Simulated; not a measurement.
# Br4Ru2, a composed functional: a self-consistent calculation at fixed positions

Program: an electronic-structure code (development build), plane waves with its own PAW datasets. The cell is a known structure type with other elements put in, at an estimated volume. It was generated, and needn't be a real material.

## Input

Lengths are in Å, energies in eV and positions fractional. Keys for the starting density, mixing and convergence are left out.

```yaml
crystal:
  lattice:
    - [0.0, 0.0, 5.63368949]
    - [5.62435454, 0.0, 0.0]
    - [2.81217727, 5.28175924, -2.81684524]
  atoms:
    - { symbol: Br, position: [0.11811, 0.1032, 0.23622] }
    - { symbol: Br, position: [0.88189, 0.8968, 0.76378] }
    - { symbol: Br, position: [0.38189, 0.33942, 0.76378] }
    - { symbol: Br, position: [0.61811, 0.66058, 0.23622] }
    - { symbol: Ru, position: [0.25, 0.0, 0.0] }
    - { symbol: Ru, position: [0.75, 0.0, 0.0] }
kpoints:
  mp_grid: { grid: [4, 4, 4], shift: [0.0, 0.0, 0.5] }
magnetization:
  spin_polarized: false
scf:
  occupations: { method: fermi_dirac }
  lower_state_search: "off"
hamiltonian:
  pseudopotentials: { kind: paw }
  xc: { exchange: rpbe, correlation: vwn5 }
basis:
  ecutwfc: 420
```

## Result

- Free energy: -23186.4773 eV per cell, -3864.4129 eV per atom (its zero depends on the PAW datasets)
- Energy extrapolated to zero smearing: -23186.4443 eV per cell
- Valence electrons: 60
- k-points at the start of the run: 17
- Spin: not polarised

Electrons near each atom are the smooth valence density's integral over a sphere (radii in Å: Br 1.40, Ru 1.40). The spheres may overlap, only waves up to 11 Å⁻¹ are summed, and the values aren't ionic charges.

| Atom | Electrons |
|---|---|
| Br 1 | 6.51 |
| Br 2 | 6.51 |
| Br 3 | 6.51 |
| Br 4 | 6.51 |
| Ru 5 | 15.78 |
| Ru 6 | 15.78 |

Long-wave Fourier components of the smooth valence density, as its integral over the cell times exp(-iG·r), in electrons:

| h k l | d, Å | Re | Im |
|---|---|---|---|
| 0 0 1 | 5.282 | 28.6 | 0.00 |
| 0 1 0 | 4.965 | 28.7 | 0.00 |
| 0 1 1 | 4.965 | 28.7 | 0.00 |
| 1 1 1 | 3.179 | -12.4 | 0.00 |
| 1 1 -1 | 3.179 | 12.4 | 0.00 |
| 1 -1 0 | 3.179 | 12.4 | 0.00 |
| 1 -1 -2 | 3.179 | -12.4 | 0.00 |
| 0 1 2 | 2.985 | 17.9 | 0.00 |
| 0 1 -1 | 2.985 | 17.9 | 0.00 |
| 2 0 -1 | 2.817 | -8.34 | 0.00 |
| 0 2 1 | 2.812 | 8.97 | 0.00 |
| 0 0 2 | 2.641 | 8.62 | 0.00 |
| 2 0 0 | 2.486 | -15.4 | 0.00 |
| 2 0 -2 | 2.486 | -15.4 | 0.00 |

This state isn't known to be the ground state.
